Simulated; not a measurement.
# Sm4Tl4, r2SCAN: a self-consistent calculation at fixed positions

Program: an electronic-structure code (development build), plane waves with its own PAW datasets. The cell is disordered. It was generated, and needn't be a real material.

## Input

Lengths are in Å, energies in eV and positions fractional. Keys for the starting density, mixing and convergence are left out.

```yaml
crystal:
  lattice:
    - [4.745709, -4.57138, 0.799669]
    - [1.780341, 5.79673, -0.533503]
    - [-0.202974, -0.852776, 6.458486]
  atoms:
    - { symbol: Sm, position: [0.892471, 0.807924, 0.575399] }
    - { symbol: Sm, position: [0.939604, 0.287271, 0.388746] }
    - { symbol: Tl, position: [0.113208, 0.090351, 0.971291] }
    - { symbol: Tl, position: [0.011274, 0.654319, 0.10436] }
    - { symbol: Tl, position: [0.242125, 0.48606, 0.759296] }
    - { symbol: Tl, position: [0.408663, 0.262669, 0.398835] }
    - { symbol: Sm, position: [0.614898, 0.321812, 0.841066] }
    - { symbol: Sm, position: [0.445501, 0.777278, 0.380091] }
kpoints:
  mp_grid: { grid: [3, 4, 3], shift: [0.5, 0.5, 0.5] }
magnetization:
  spin_polarized: false
scf:
  occupations: { method: fermi_dirac }
  lower_state_search: standard
hamiltonian:
  pseudopotentials: { kind: paw }
  xc: r2scan
basis:
  ecutwfc: 500
```

## Result

- Free energy: -78845.8365 eV per cell, -9855.7296 eV per atom (its zero depends on the PAW datasets)
- Energy extrapolated to zero smearing: -78845.5910 eV per cell
- Valence electrons: 116
- k-points at the start of the run: 18
- Spin: not polarised

Electrons near each atom are the smooth valence density's integral over a sphere (radii in Å: Sm 1.40, Tl 1.40). The spheres may overlap, only waves up to 11 Å⁻¹ are summed, and the values aren't ionic charges.

| Atom | Electrons |
|---|---|
| Sm 1 | 13.82 |
| Sm 2 | 13.90 |
| Tl 3 | 11.56 |
| Tl 4 | 11.54 |
| Tl 5 | 11.56 |
| Tl 6 | 11.53 |
| Sm 7 | 13.75 |
| Sm 8 | 13.79 |

Long-wave Fourier components of the smooth valence density, as its integral over the cell times exp(-iG·r), in electrons:

| h k l | d, Å | Re | Im |
|---|---|---|---|
| 0 0 1 | 6.326 | -13.7 | -0.70 |
| 1 0 0 | 5.874 | 10.7 | -7.13 |
| 0 1 0 | 5.349 | -10.2 | -7.80 |
| 1 -1 0 | 5.249 | 4.51 | -4.70 |
| 1 -1 1 | 4.622 | 5.56 | -3.77 |
| 1 0 1 | 4.535 | 5.56 | -7.89 |
| 0 1 -1 | 4.436 | -7.35 | 0.08 |
| 1 0 -1 | 4.105 | 10.1 | -3.67 |
| 0 1 1 | 3.805 | 2.80 | -11.3 |
| 1 -1 -1 | 3.633 | -7.07 | -24.9 |
| 1 1 0 | 3.304 | 2.48 | 7.66 |
| 2 -1 0 | 3.234 | 16.4 | -3.19 |
| 0 0 2 | 3.163 | 7.33 | 22.4 |
| 2 -1 1 | 3.150 | -2.78 | 16.2 |

This state isn't known to be the ground state.
